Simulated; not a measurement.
# CdCl2, a composed functional: a self-consistent calculation at fixed positions

Program: an electronic-structure code (development build), plane waves with its own PAW datasets. The cell is a known structure type with other elements put in, at an estimated volume. It was generated, and needn't be a real material.

## Input

Lengths are in Å, energies in eV and positions fractional. Keys for the starting density, mixing and convergence are left out.

```yaml
crystal:
  lattice:
    - [1.88181, 3.259391, 0.0]
    - [-1.88181, 3.259391, 0.0]
    - [0.0, -2.172924, 5.929685]
  atoms:
    - { symbol: Cd, position: [0.0, 0.0, 0.0] }
    - { symbol: Cl, position: [0.25, 0.25, 0.75] }
    - { symbol: Cl, position: [0.75, 0.75, 0.25] }
kpoints:
  mp_grid: { grid: [4, 4, 2], shift: [0, 0, 0] }
magnetization:
  spin_polarized: false
scf:
  occupations: { method: fermi_dirac }
hamiltonian:
  pseudopotentials: { kind: paw }
  xc: { preset: r2scan0, exx: 0.142 }
basis:
  ecutwfc: 500
```

## Result

The hybrid ran on the mesh above. Its free energy and density were then corrected to a 6×6×3 mesh, by adding the change that an r2SCAN run showed between the two meshes.

- Free energy: -10438.9919 eV per cell, -3479.6640 eV per atom (its zero depends on the PAW datasets)
- Valence electrons: 34
- k-points at the start of the run: 14
- Spin: not polarised

Electrons near each atom are the smooth valence density's integral over a sphere (radii in Å: Cd 1.40, Cl 1.28). The spheres may overlap, only waves up to 11 Å⁻¹ are summed, and the values aren't ionic charges.

| Atom | Electrons |
|---|---|
| Cd 1 | 18.58 |
| Cl 2 | 6.24 |
| Cl 3 | 6.24 |

Long-wave Fourier components of the smooth valence density, as its integral over the cell times exp(-iG·r), in electrons:

| h k l | d, Å | Re | Im |
|---|---|---|---|
| 0 0 1 | 5.930 | 17.6 | 0.00 |
| 0 1 0 | 3.206 | 14.0 | 0.00 |
| 1 1 -1 | 3.206 | 14.0 | 0.00 |
| 1 0 0 | 3.206 | 14.0 | 0.00 |
| 0 1 -1 | 3.060 | 6.38 | 0.00 |
| 1 1 0 | 3.060 | 6.38 | 0.00 |
| 1 0 -1 | 3.060 | 6.38 | 0.00 |
| 0 0 2 | 2.965 | 6.48 | 0.00 |
| 0 1 1 | 2.629 | 17.9 | 0.00 |
| 1 1 -2 | 2.629 | 17.9 | 0.00 |
| 1 0 1 | 2.629 | 17.9 | 0.00 |
| 0 1 -2 | 2.403 | 11.2 | 0.00 |
| 1 1 1 | 2.403 | 11.2 | 0.00 |
| 1 0 -2 | 2.403 | 11.2 | 0.00 |

This state isn't known to be the ground state.
